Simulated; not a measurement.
# S2DyK, r2SCAN: a self-consistent calculation at fixed positions

Program: an electronic-structure code (development build), plane waves with its own PAW datasets. The cell is a known structure type with other elements put in, at an estimated volume. It was generated, and needn't be a real material.

## Input

Lengths are in Å, energies in eV and positions fractional. Keys for the starting density, mixing and convergence are left out.

```yaml
crystal:
  lattice:
    - [2.041856, 3.536595, 0.0]
    - [-2.041856, 3.536595, 0.0]
    - [0.0, -2.35773, 7.322225]
  atoms:
    - { symbol: S, position: [0.23501, 0.23501, 0.70503] }
    - { symbol: S, position: [0.76499, 0.76499, 0.29497] }
    - { symbol: Dy, position: [0.5, 0.5, 0.5] }
    - { symbol: K, position: [0.0, 0.0, 0.0] }
kpoints:
  mp_grid: { grid: [5, 5, 3], shift: [0.0, 0.0, 0.0] }
magnetization:
  spin_polarized: false
scf:
  occupations: { method: fermi_dirac }
  lower_state_search: standard
hamiltonian:
  pseudopotentials: { kind: paw }
  xc: r2scan
basis:
  ecutwfc: 500
```

## Result

- Free energy: -13975.8077 eV per cell, -3493.9519 eV per atom (its zero depends on the PAW datasets)
- Energy extrapolated to zero smearing: -13975.6814 eV per cell
- Valence electrons: 41
- k-points at the start of the run: 24
- Spin: not polarised

Electrons near each atom are the smooth valence density's integral over a sphere (radii in Å: S 1.32, Dy 1.40, K 1.40). The spheres may overlap, only waves up to 11 Å⁻¹ are summed, and the values aren't ionic charges.

| Atom | Electrons |
|---|---|
| S 1 | 5.38 |
| S 2 | 5.38 |
| Dy 3 | 17.71 |
| K 4 | 7.86 |

Long-wave Fourier components of the smooth valence density, as its integral over the cell times exp(-iG·r), in electrons:

| h k l | d, Å | Re | Im |
|---|---|---|---|
| 0 0 1 | 7.322 | -13.1 | 0.00 |
| 0 0 2 | 3.661 | 14.0 | 0.00 |
| 1 0 0 | 3.492 | -7.43 | 0.00 |
| 0 1 0 | 3.492 | -7.43 | 0.00 |
| 1 1 -1 | 3.492 | -7.42 | 0.00 |
| 1 0 -1 | 3.366 | 12.7 | 0.00 |
| 0 1 -1 | 3.366 | 12.7 | 0.00 |
| 1 1 0 | 3.366 | 12.8 | 0.00 |
| 0 1 1 | 2.973 | 22.4 | 0.00 |
| 1 0 1 | 2.973 | 22.4 | 0.00 |
| 1 1 -2 | 2.973 | 22.5 | 0.00 |
| 0 1 -2 | 2.755 | -5.08 | 0.00 |
| 1 0 -2 | 2.755 | -5.08 | 0.00 |
| 1 1 1 | 2.755 | -5.08 | 0.00 |

This state isn't known to be the ground state.
